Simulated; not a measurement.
# I2Cs2O2, PBE with spin-orbit coupling: a self-consistent calculation at fixed positions

Program: an electronic-structure code (development build), plane waves with its own PAW datasets. The cell is a known structure type with other elements put in, then strained and with its atoms displaced. It was generated, and needn't be a real material.

## Input

Lengths are in Å, energies in eV and positions fractional. Keys for the starting density, mixing and convergence are left out.

```yaml
crystal:
  lattice:
    - [4.327576, 0.011917, 0.001841]
    - [0.011917, 4.331737, -0.008603]
    - [0.004224, -0.019742, 9.958398]
  atoms:
    - { symbol: I, position: [0.24115, 0.261155, 0.647222] }
    - { symbol: I, position: [0.739485, 0.755315, 0.358513] }
    - { symbol: Cs, position: [0.248406, 0.240751, 0.210638] }
    - { symbol: Cs, position: [0.75757, 0.739508, 0.800396] }
    - { symbol: O, position: [0.736065, 0.256733, 0.999017] }
    - { symbol: O, position: [0.242402, 0.750349, 0.999846] }
kpoints:
  mp_grid: { grid: [4, 4, 2], shift: [0.0, 0.5, 0.5] }
magnetization:
  noncollinear: true
  spin_orbit: true
scf:
  occupations: { method: gaussian, width: 0.0751 }
hamiltonian:
  pseudopotentials: { kind: paw_fr }
  xc: pbe
basis:
  ecutwfc: 420
```

## Result

- Free energy: -27511.1501 eV per cell, -4585.1917 eV per atom (its zero depends on the PAW datasets)
- Energy extrapolated to zero smearing: -27511.1218 eV per cell
- Valence electrons: 64
- k-points at the start of the run: 16
- Spin: spinor wavefunctions, with every site's spin moment under 0.01 μB

Electrons near each atom are the smooth valence density's integral over a sphere (radii in Å: I 1.40, Cs 1.40, O 0.95). The spheres may overlap, only waves up to 11 Å⁻¹ are summed, and the values aren't ionic charges.

| Atom | Electrons |
|---|---|
| I 1 | 15.04 |
| I 2 | 15.05 |
| Cs 3 | 6.73 |
| Cs 4 | 6.72 |
| O 5 | 5.22 |
| O 6 | 5.22 |

Long-wave Fourier components of the smooth valence density, as its integral over the cell times exp(-iG·r), in electrons:

| h k l | d, Å | Re | Im |
|---|---|---|---|
| 0 0 1 | 9.958 | -3.55 | 0.24 |
| 0 0 2 | 4.979 | -5.49 | 1.00 |
| 0 1 0 | 4.332 | -0.72 | 0.03 |
| 1 0 0 | 4.327 | -0.05 | -0.02 |
| 0 1 -1 | 3.978 | -10.5 | 1.50 |
| 1 0 1 | 3.970 | 10.4 | 1.28 |
| 1 0 -1 | 3.968 | -10.5 | -1.40 |
| 0 1 1 | 3.966 | 10.6 | -1.62 |
| 0 0 3 | 3.319 | 23.9 | -0.43 |
| 0 1 -2 | 3.275 | 24.6 | 0.15 |
| 1 0 2 | 3.268 | -25.1 | -0.21 |
| 1 0 -2 | 3.265 | 24.3 | 2.21 |
| 0 1 2 | 3.262 | -24.6 | 1.86 |
| 1 1 0 | 3.070 | -18.0 | -0.05 |

A later search on this cell and these settings reached a state 165 meV per atom lower, so the state above isn't the ground state.
